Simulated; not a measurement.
# LaRu2Si2, PBE0: a self-consistent calculation at fixed positions

Program: an electronic-structure code (development build), plane waves with its own PAW datasets. The cell matches entry 1538187 of the Crystallography Open Database, at 1.038 times its volume per atom.

## Input

Lengths are in Å, energies in eV and positions fractional. Keys for the starting density, mixing and convergence are left out.

```yaml
crystal:
  lattice:
    - [0.0, 4.272675, 0.0]
    - [4.272675, 0.0, 0.0]
    - [2.136337, 2.136337, -5.03788]
  atoms:
    - { symbol: La, position: [0.0, 0.0, 0.0] }
    - { symbol: Ru, position: [0.75, 0.25, 0.5] }
    - { symbol: Ru, position: [0.25, 0.75, 0.5] }
    - { symbol: Si, position: [0.375, 0.375, 0.25] }
    - { symbol: Si, position: [0.625, 0.625, 0.75] }
kpoints:
  mp_grid: { grid: [3, 3, 2], shift: [0, 0, 0] }
magnetization:
  spin_polarized: false
scf:
  occupations: { method: fermi_dirac }
hamiltonian:
  pseudopotentials: { kind: paw }
  xc: pbe0
basis:
  ecutwfc: 420
```

## Result

The hybrid ran on the mesh above. Its free energy and density were then corrected to a 5×5×4 mesh, by adding the change that a PBE run showed between the two meshes.

- Free energy: -19290.6195 eV per cell, -3858.1239 eV per atom (its zero depends on the PAW datasets)
- Valence electrons: 51
- k-points at the start of the run: 8
- Spin: not polarised

Electrons near each atom are the smooth valence density's integral over a sphere (radii in Å: La 1.40, Ru 1.40, Si 1.40). The spheres may overlap, only waves up to 11 Å⁻¹ are summed, and the values aren't ionic charges.

| Atom | Electrons |
|---|---|
| La 1 | 8.15 |
| Ru 2 | 15.26 |
| Ru 3 | 15.26 |
| Si 4 | 3.67 |
| Si 5 | 3.67 |

Long-wave Fourier components of the smooth valence density, as its integral over the cell times exp(-iG·r), in electrons:

| h k l | d, Å | Re | Im |
|---|---|---|---|
| 0 0 1 | 5.038 | -19.3 | 0.00 |
| 0 1 0 | 3.934 | 3.13 | 0.00 |
| 0 1 1 | 3.934 | 3.13 | 0.00 |
| 1 0 0 | 3.934 | 3.13 | 0.00 |
| 1 0 1 | 3.934 | 3.13 | 0.00 |
| 1 1 1 | 3.021 | -13.3 | 0.00 |
| 1 -1 0 | 3.021 | -13.3 | 0.00 |
| 0 1 2 | 2.640 | 4.05 | 0.00 |
| 1 0 2 | 2.640 | 4.05 | 0.00 |
| 0 1 -1 | 2.640 | 4.07 | 0.00 |
| 1 0 -1 | 2.640 | 4.07 | 0.00 |
| 1 1 0 | 2.591 | 19.5 | 0.00 |
| 1 1 2 | 2.591 | 19.5 | 0.00 |
| 1 -1 1 | 2.591 | 19.5 | 0.00 |

This state isn't known to be the ground state.
